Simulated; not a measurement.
# Sb4S3, r2SCAN with spin-orbit coupling: a self-consistent calculation at fixed positions

Program: an electronic-structure code (development build), plane waves with its own PAW datasets. The cell is a known structure type with other elements put in, at an estimated volume. It was generated, and needn't be a real material.

## Input

Lengths are in Å, energies in eV and positions fractional. Keys for the starting density, mixing and convergence are left out.

```yaml
crystal:
  lattice:
    - [2.006756, 3.475798, 0.0]
    - [-2.006756, 3.475798, 0.0]
    - [0.0, -2.317198, 12.633692]
  atoms:
    - { symbol: Sb, position: [0.142, 0.142, 0.426] }
    - { symbol: Sb, position: [0.858, 0.858, 0.574] }
    - { symbol: Sb, position: [0.287, 0.287, 0.861] }
    - { symbol: Sb, position: [0.713, 0.713, 0.139] }
    - { symbol: S, position: [0.0, 0.0, 0.0] }
    - { symbol: S, position: [0.426, 0.426, 0.278] }
    - { symbol: S, position: [0.574, 0.574, 0.722] }
kpoints:
  mp_grid: { grid: [5, 5, 2], shift: [0.0, 0.0, 0.5] }
magnetization:
  noncollinear: true
  spin_orbit: true
scf:
  occupations: { method: methfessel_paxton, width: 0.0994 }
hamiltonian:
  pseudopotentials: { kind: paw_fr }
  xc: r2scan
basis:
  ecutwfc: 500
```

## Result

- Free energy: -28669.5530 eV per cell, -4095.6504 eV per atom (its zero depends on the PAW datasets)
- Energy extrapolated to zero smearing: -28669.5522 eV per cell
- Valence electrons: 78
- k-points at the start of the run: 15
- Spin: spinor wavefunctions, with every site's spin moment under 0.01 μB

Electrons near each atom are the smooth valence density's integral over a sphere (radii in Å: Sb 1.40, S 1.32). The spheres may overlap, only waves up to 11 Å⁻¹ are summed, and the values aren't ionic charges.

| Atom | Electrons |
|---|---|
| Sb 1 | 13.00 |
| Sb 2 | 13.00 |
| Sb 3 | 12.80 |
| Sb 4 | 12.80 |
| S 5 | 5.21 |
| S 6 | 5.14 |
| S 7 | 5.14 |

Long-wave Fourier components of the smooth valence density, as its integral over the cell times exp(-iG·r), in electrons:

| h k l | d, Å | Re | Im |
|---|---|---|---|
| 0 0 1 | 12.634 | -3.61 | 0.00 |
| 0 0 2 | 6.317 | 6.65 | 0.00 |
| 0 0 3 | 4.211 | -15.1 | 0.00 |
| 1 1 -1 | 3.461 | 5.36 | 0.00 |
| 0 1 0 | 3.461 | 5.36 | 0.00 |
| 1 0 0 | 3.461 | 5.36 | 0.00 |
| 1 1 0 | 3.419 | -14.5 | 0.00 |
| 0 1 -1 | 3.419 | -14.6 | 0.00 |
| 1 0 -1 | 3.419 | -14.6 | 0.00 |
| 1 1 -2 | 3.263 | -4.73 | 0.00 |
| 0 1 1 | 3.263 | -4.73 | 0.00 |
| 1 0 1 | 3.263 | -4.73 | 0.00 |
| 1 1 1 | 3.159 | -14.6 | 0.00 |
| 0 1 -2 | 3.159 | -14.6 | 0.00 |

This state isn't known to be the ground state.
